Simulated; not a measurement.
# Sb, PBE: a self-consistent calculation at fixed positions

Program: an electronic-structure code (development build), plane waves with its own PAW datasets. The system is an isolated atom, molecule or cluster in a periodic box.

## Input

Lengths are in Å, energies in eV and positions fractional. Keys for the starting density, mixing and convergence are left out.

```yaml
crystal:
  lattice:
    - [9.674822, 0.0, 0.0]
    - [0.0, 9.29581, 0.0]
    - [0.0, 0.0, 7.046375]
  atoms:
    - { symbol: Sb, position: [0.463085, 0.175523, 0.51218] }
kpoints:
  mp_grid: { grid: [1, 1, 1], shift: [0.0, 0.0, 0.0] }
magnetization:
  spin_polarized: false
scf:
  occupations: { method: fermi_dirac }
  lower_state_search: "off"
hamiltonian:
  pseudopotentials: { kind: paw }
  xc: pbe
basis:
  ecutwfc: 420
```

## Result

- Free energy: -6480.7375 eV per cell, -6480.7375 eV per atom (its zero depends on the PAW datasets)
- Energy extrapolated to zero smearing: -6480.5299 eV per cell
- Valence electrons: 15
- k-points at the start of the run: 1
- Spin: not polarised

Electrons near each atom are the smooth valence density's integral over a sphere (radii in Å: Sb 1.40). The spheres may overlap, only waves up to 11 Å⁻¹ are summed, and the values aren't ionic charges.

| Atom | Electrons |
|---|---|
| Sb 1 | 12.80 |

Long-wave Fourier components of the smooth valence density, as its integral over the cell times exp(-iG·r), in electrons:

| h k l | d, Å | Re | Im |
|---|---|---|---|
| 1 0 0 | 9.675 | -13.7 | -3.22 |
| 0 1 0 | 9.296 | 6.29 | -12.5 |
| 0 0 1 | 7.046 | -13.3 | 1.02 |
| 1 1 0 | 6.703 | -8.44 | 10.0 |
| 1 -1 0 | 6.703 | -3.06 | -12.7 |
| 1 0 1 | 5.696 | 12.4 | 1.94 |
| 1 0 -1 | 5.696 | 12.0 | 3.81 |
| 0 1 1 | 5.615 | -4.76 | 11.5 |
| 0 1 -1 | 5.615 | -6.47 | 10.7 |
| 1 1 1 | 4.857 | 6.89 | -9.59 |
| 1 1 -1 | 4.857 | 8.27 | -8.43 |
| 1 -1 1 | 4.857 | 3.63 | 11.2 |
| 1 -1 -1 | 4.857 | 1.88 | 11.7 |
| 2 0 0 | 4.837 | 10.5 | 5.26 |

This state isn't known to be the ground state.
